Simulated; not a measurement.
# Ag2O4Cu3AuF5, a composed functional +U: a self-consistent calculation at fixed positions

Program: an electronic-structure code (development build), plane waves with its own PAW datasets. The cell is a stack of two films. It was generated, and needn't be a real material.

## Input

Lengths are in Å, energies in eV and positions fractional. Keys for the starting density, mixing and convergence are left out.

```yaml
crystal:
  lattice:
    - [3.395851, 0.016875, 0.015027]
    - [-1.550279, -5.507115, 0.030342]
    - [0.048364, -0.073162, 11.287808]
  atoms:
    - { symbol: Ag, position: [0.637888, 0.825468, 0.160763], spin: 0.0 }
    - { symbol: Ag, position: [0.20693, 0.868976, 0.407128], spin: 0.0 }
    - { symbol: O, position: [0.834043, 0.148956, 0.139348], spin: 0.0 }
    - { symbol: O, position: [0.320408, 0.217305, 0.392938], spin: 0.0 }
    - { symbol: O, position: [0.528838, 0.494981, 0.188681], spin: 0.0 }
    - { symbol: O, position: [0.042423, 0.553507, 0.448933], spin: 0.0 }
    - { symbol: Cu, position: [0.364191, 0.281226, 0.056152], spin: 1.0 }
    - { symbol: Cu, position: [0.945943, 0.348422, 0.293429], spin: 1.0 }
    - { symbol: Au, position: [0.533368, 0.680839, 0.880588], spin: 0.0 }
    - { symbol: F, position: [0.311705, 0.949376, 0.946097], spin: 0.0 }
    - { symbol: F, position: [0.767168, 0.429611, 0.797179], spin: 0.0 }
    - { symbol: F, position: [0.118809, 0.210416, 0.629245], spin: 0.0 }
    - { symbol: F, position: [0.523393, 0.859216, 0.740309], spin: 0.0 }
    - { symbol: F, position: [0.826277, 0.5656, 0.555108], spin: 0.0 }
    - { symbol: Cu, position: [0.694989, 0.216459, 0.648105], spin: 1.0 }
kpoints:
  mp_grid: { grid: [6, 4, 2], shift: [0.5, 0.0, 0.0] }
magnetization:
  spin_polarized: true
scf:
  occupations: { method: methfessel_paxton, width: 0.011 }
hamiltonian:
  pseudopotentials: { kind: paw }
  xc: { exchange: rpbe, correlation: none }
  hubbard: { projectors: atomic, sites: [{ species: Cu, l: d, u_eff: 3.02 }] }
basis:
  ecutwfc: 420
```

## Result

- Free energy: -54103.1526 eV per cell, -3606.8768 eV per atom (its zero depends on the PAW datasets)
- Energy extrapolated to zero smearing: -54103.1527 eV per cell
- Valence electrons: 173
- k-points at the start of the run: 24
- Spin: collinear
- Total spin moment of the cell: about 3.0 μB

Electrons near each atom are the smooth valence density's integral over a sphere (radii in Å: Ag 1.40, O 0.95, Cu 1.40, Au 1.40, F 0.96). The spheres may overlap, only waves up to 11 Å⁻¹ are summed, and the values aren't ionic charges. The spin moments are the program's own, from other spheres that don't overlap.

| Atom | Electrons | Spin moment, μB |
|---|---|---|
| Ag 1 | 18.76 | 0.13 |
| Ag 2 | 18.64 | 0.11 |
| O 3 | 5.73 | 0.35 |
| O 4 | 5.55 | 0.54 |
| O 5 | 5.68 | 0.31 |
| O 6 | 5.79 | 0.11 |
| Cu 7 | 18.52 | 0.33 |
| Cu 8 | 18.48 | 0.57 |
| Au 9 | 17.94 | -0.19 |
| F 10 | 6.68 | -0.02 |
| F 11 | 6.68 | -0.01 |
| F 12 | 7.12 | 0.07 |
| F 13 | 6.73 | -0.06 |
| F 14 | 6.74 | 0.05 |
| Cu 15 | 20.40 | 0.47 |

Long-wave Fourier components of the smooth valence density, as its integral over the cell times exp(-iG·r), in electrons:

| h k l | d, Å | Re | Im |
|---|---|---|---|
| 0 0 1 | 11.287 | 1.83 | -15.0 |
| 0 0 2 | 5.643 | -7.72 | -6.58 |
| 0 1 0 | 5.499 | -3.88 | -14.0 |
| 0 1 1 | 4.970 | -2.94 | 8.29 |
| 0 1 -1 | 4.918 | 2.01 | 8.43 |
| 0 1 2 | 3.965 | -27.2 | -2.59 |
| 0 1 -2 | 3.913 | 38.3 | 13.0 |
| 0 0 3 | 3.762 | 5.37 | -7.29 |
| 1 0 0 | 3.264 | -18.2 | 9.27 |
| 1 -1 0 | 3.224 | -11.6 | 3.48 |
| 1 0 1 | 3.146 | -48.0 | -16.8 |
| 1 0 -1 | 3.126 | -22.2 | 15.7 |
| 0 1 3 | 3.124 | 10.5 | -61.9 |
| 1 -1 1 | 3.103 | 38.2 | 9.27 |

This state isn't known to be the ground state.
